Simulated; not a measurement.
# ZnI2, a composed functional: a self-consistent calculation at fixed positions

Program: an electronic-structure code (development build), plane waves with its own PAW datasets. The cell is strained, with displaced atoms. It was generated, and needn't be a real material.

## Input

Lengths are in Å, energies in eV and positions fractional. Keys for the starting density, mixing and convergence are left out.

```yaml
crystal:
  lattice:
    - [4.265378, -0.008746, 0.009333]
    - [-2.140263, 3.625961, -0.01763]
    - [-2.119476, 1.186327, 7.013385]
  atoms:
    - { symbol: Zn, position: [0.003443, 0.008893, 0.009343] }
    - { symbol: I, position: [0.244956, 0.758796, 0.746504] }
    - { symbol: I, position: [0.733408, 0.258791, 0.254313] }
kpoints:
  mp_grid: { grid: [5, 5, 3], shift: [0.5, 0.0, 0.5] }
magnetization:
  spin_polarized: false
scf:
  occupations: { method: fermi_dirac }
  lower_state_search: "off"
hamiltonian:
  pseudopotentials: { kind: paw }
  xc: { exchange: { slater: 0.11, b88: 0.89 }, correlation: vwn5 }
basis:
  ecutwfc: 420
```

## Result

- Free energy: -18490.2785 eV per cell, -6163.4262 eV per atom (its zero depends on the PAW datasets)
- Energy extrapolated to zero smearing: -18490.2783 eV per cell
- Valence electrons: 46
- k-points at the start of the run: 38
- Spin: not polarised

Electrons near each atom are the smooth valence density's integral over a sphere (radii in Å: Zn 1.40, I 1.40). The spheres may overlap, only waves up to 11 Å⁻¹ are summed, and the values aren't ionic charges.

| Atom | Electrons |
|---|---|
| Zn 1 | 10.78 |
| I 2 | 15.08 |
| I 3 | 15.07 |

Long-wave Fourier components of the smooth valence density, as the integral over the cell of the density times exp(-iG·r), in electrons:

| h k l | d, Å | Re | Im |
|---|---|---|---|
| 0 0 1 | 7.022 | 10.2 | -0.61 |
| 1 -1 -1 | 3.623 | 10.5 | 1.03 |
| 1 0 0 | 3.615 | 8.28 | -0.26 |
| 0 1 0 | 3.573 | 9.07 | -0.50 |
| 0 0 2 | 3.511 | -13.9 | -0.95 |
| 1 -1 0 | 3.484 | -13.6 | -2.50 |
| 1 0 -1 | 3.465 | -13.6 | -1.27 |
| 0 1 1 | 3.417 | -13.6 | 0.27 |
| 1 0 1 | 3.011 | 28.6 | 0.64 |
| 1 -1 -2 | 3.007 | 28.3 | 3.86 |
| 0 1 -1 | 2.994 | 28.5 | -1.04 |
| 1 -1 1 | 2.783 | 7.73 | -0.24 |
| 1 0 -2 | 2.767 | 9.50 | 0.88 |
| 0 1 2 | 2.737 | 8.68 | -1.42 |

This state isn't known to be the ground state.
